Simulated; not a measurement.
# GdO4BrBi2, r2SCAN +U: a self-consistent calculation at fixed positions

Program: an electronic-structure code (development build), plane waves with its own PAW datasets. The cell is a known structure type with other elements put in, at an estimated volume. It was generated, and needn't be a real material.

## Input

Lengths are in Å, energies in eV and positions fractional. Keys for the starting density, mixing and convergence are left out.

```yaml
crystal:
  lattice:
    - [3.958139, 0.0, 0.0]
    - [0.0, 3.958139, 0.0]
    - [0.0, 0.0, 9.341274]
  atoms:
    - { symbol: Gd, position: [0.0, 0.0, 0.0], spin: 7.0 }
    - { symbol: O, position: [0.5, 0.0, 0.846], spin: 0.0 }
    - { symbol: O, position: [0.0, 0.5, 0.846], spin: 0.0 }
    - { symbol: O, position: [0.5, 0.0, 0.154], spin: 0.0 }
    - { symbol: O, position: [0.0, 0.5, 0.154], spin: 0.0 }
    - { symbol: Br, position: [0.0, 0.0, 0.5], spin: 0.0 }
    - { symbol: Bi, position: [0.5, 0.5, 0.7271], spin: 0.0 }
    - { symbol: Bi, position: [0.5, 0.5, 0.2729], spin: 0.0 }
kpoints:
  mp_grid: { grid: [5, 5, 2], shift: [0.0, 0.0, 0.5] }
magnetization:
  spin_polarized: true
scf:
  occupations: { method: fermi_dirac, width: 0.0369 }
hamiltonian:
  pseudopotentials: { kind: paw }
  xc: r2scan
  hubbard:
    projectors: all-electron-ortho-atomic
    sites:
      - { species: Gd, l: f, u_eff: 6.96 }
      - { species: O, l: p, u_eff: 0.0 }
    v: [{ species: [Gd, O], l: [f, p], v: 0.31, r_cut: 2.936 }]
basis:
  ecutwfc: 500
```

## Result

- Free energy: -39241.9026 eV per cell, -4905.2378 eV per atom (its zero depends on the PAW datasets)
- Energy extrapolated to zero smearing: -39241.9026 eV per cell
- Valence electrons: 79
- k-points at the start of the run: 6
- Spin: collinear
- Total spin moment of the cell: about 7.0 μB

Electrons near each atom are the smooth valence density's integral over a sphere (radii in Å: Gd 1.40, O 0.95, Br 1.40, Bi 1.40). The spheres may overlap, only waves up to 11 Å⁻¹ are summed, and the values aren't ionic charges. The spin moments are the program's own, from other spheres that don't overlap.

| Atom | Electrons | Spin moment, μB |
|---|---|---|
| Gd 1 | 15.60 | 6.93 |
| O 2 | 5.70 | -0.02 |
| O 3 | 5.70 | -0.02 |
| O 4 | 5.70 | -0.02 |
| O 5 | 5.70 | -0.02 |
| Br 6 | 6.08 | 0.00 |
| Bi 7 | 12.63 | 0.00 |
| Bi 8 | 12.63 | 0.00 |

Long-wave Fourier components of the smooth valence density, as its integral over the cell times exp(-iG·r), in electrons:

| h k l | d, Å | Re | Im |
|---|---|---|---|
| 0 0 1 | 9.341 | 19.6 | 0.00 |
| 0 0 2 | 4.671 | -10.1 | 0.00 |
| 0 1 0 | 3.958 | -2.76 | 0.00 |
| 1 0 0 | 3.958 | -2.76 | 0.00 |
| 0 1 1 | 3.644 | 10.9 | 0.00 |
| 0 1 -1 | 3.644 | 10.9 | 0.00 |
| 1 0 1 | 3.644 | 10.9 | 0.00 |
| 1 0 -1 | 3.644 | 10.9 | 0.00 |
| 0 0 3 | 3.114 | -3.62 | 0.00 |
| 0 1 2 | 3.020 | 28.5 | 0.00 |
| 0 1 -2 | 3.020 | 28.5 | 0.00 |
| 1 0 2 | 3.020 | 28.5 | 0.00 |
| 1 0 -2 | 3.020 | 28.5 | 0.00 |
| 1 1 0 | 2.799 | 9.40 | 0.00 |

This state isn't known to be the ground state.
